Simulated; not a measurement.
# Sm2Cu2Si2, PBE: a self-consistent calculation at fixed positions

Program: an electronic-structure code (development build), plane waves with its own PAW datasets. The cell is a known structure type with other elements put in, then strained and with its atoms displaced. It was generated, and needn't be a real material.

## Input

Lengths are in Å, energies in eV and positions fractional. Keys for the starting density, mixing and convergence are left out.

```yaml
crystal:
  lattice:
    - [4.278451, -0.000949, -0.021352]
    - [-2.140047, 3.76494, -0.024123]
    - [-0.039671, -0.074658, 8.044056]
  atoms:
    - { symbol: Sm, position: [0.014789, 0.001033, 0.004433] }
    - { symbol: Sm, position: [0.002632, 0.003542, 0.49745] }
    - { symbol: Cu, position: [0.327755, 0.665017, 0.248399] }
    - { symbol: Cu, position: [0.672693, 0.354891, 0.74998] }
    - { symbol: Si, position: [0.313087, 0.64876, 0.743554] }
    - { symbol: Si, position: [0.657132, 0.327554, 0.246447] }
kpoints:
  mp_grid: { grid: [5, 5, 3], shift: [0.0, 0.0, 0.5] }
magnetization:
  spin_polarized: false
scf:
  occupations: { method: fermi_dirac }
  lower_state_search: "off"
hamiltonian:
  pseudopotentials: { kind: paw }
  xc: pbe
basis:
  ecutwfc: 420
```

## Result

- Free energy: -31005.2229 eV per cell, -5167.5372 eV per atom (its zero depends on the PAW datasets)
- Energy extrapolated to zero smearing: -31004.4049 eV per cell
- Valence electrons: 78
- k-points at the start of the run: 38
- Spin: not polarised

Electrons near each atom are the smooth valence density's integral over a sphere (radii in Å: Sm 1.40, Cu 1.40, Si 1.40). The spheres may overlap, only waves up to 11 Å⁻¹ are summed, and the values aren't ionic charges.

| Atom | Electrons |
|---|---|
| Sm 1 | 13.64 |
| Sm 2 | 13.65 |
| Cu 3 | 18.57 |
| Cu 4 | 18.57 |
| Si 5 | 3.28 |
| Si 6 | 3.32 |

Long-wave Fourier components of the smooth valence density, as the integral over the cell of the density times exp(-iG·r), in electrons:

| h k l | d, Å | Re | Im |
|---|---|---|---|
| 0 0 1 | 8.043 | 0.11 | -0.63 |
| 0 0 2 | 4.021 | -14.6 | -0.86 |
| 0 1 0 | 3.764 | 1.07 | 0.66 |
| 1 -1 0 | 3.720 | 4.08 | -1.80 |
| 1 0 0 | 3.719 | 4.14 | -1.29 |
| 0 1 -1 | 3.434 | -22.9 | 2.43 |
| 1 0 -1 | 3.398 | 24.4 | -0.66 |
| 0 1 1 | 3.385 | 22.7 | -2.01 |
| 1 -1 1 | 3.377 | 24.3 | 0.34 |
| 1 -1 -1 | 3.376 | -24.5 | -2.03 |
| 1 0 1 | 3.353 | -24.5 | -0.90 |
| 0 1 -2 | 2.774 | 32.2 | -1.16 |
| 1 0 -2 | 2.755 | 29.9 | -0.81 |
| 1 -1 2 | 2.732 | 29.6 | 0.20 |

This state isn't known to be the ground state. Spin polarisation was switched off, and a magnetic state may lie much lower.
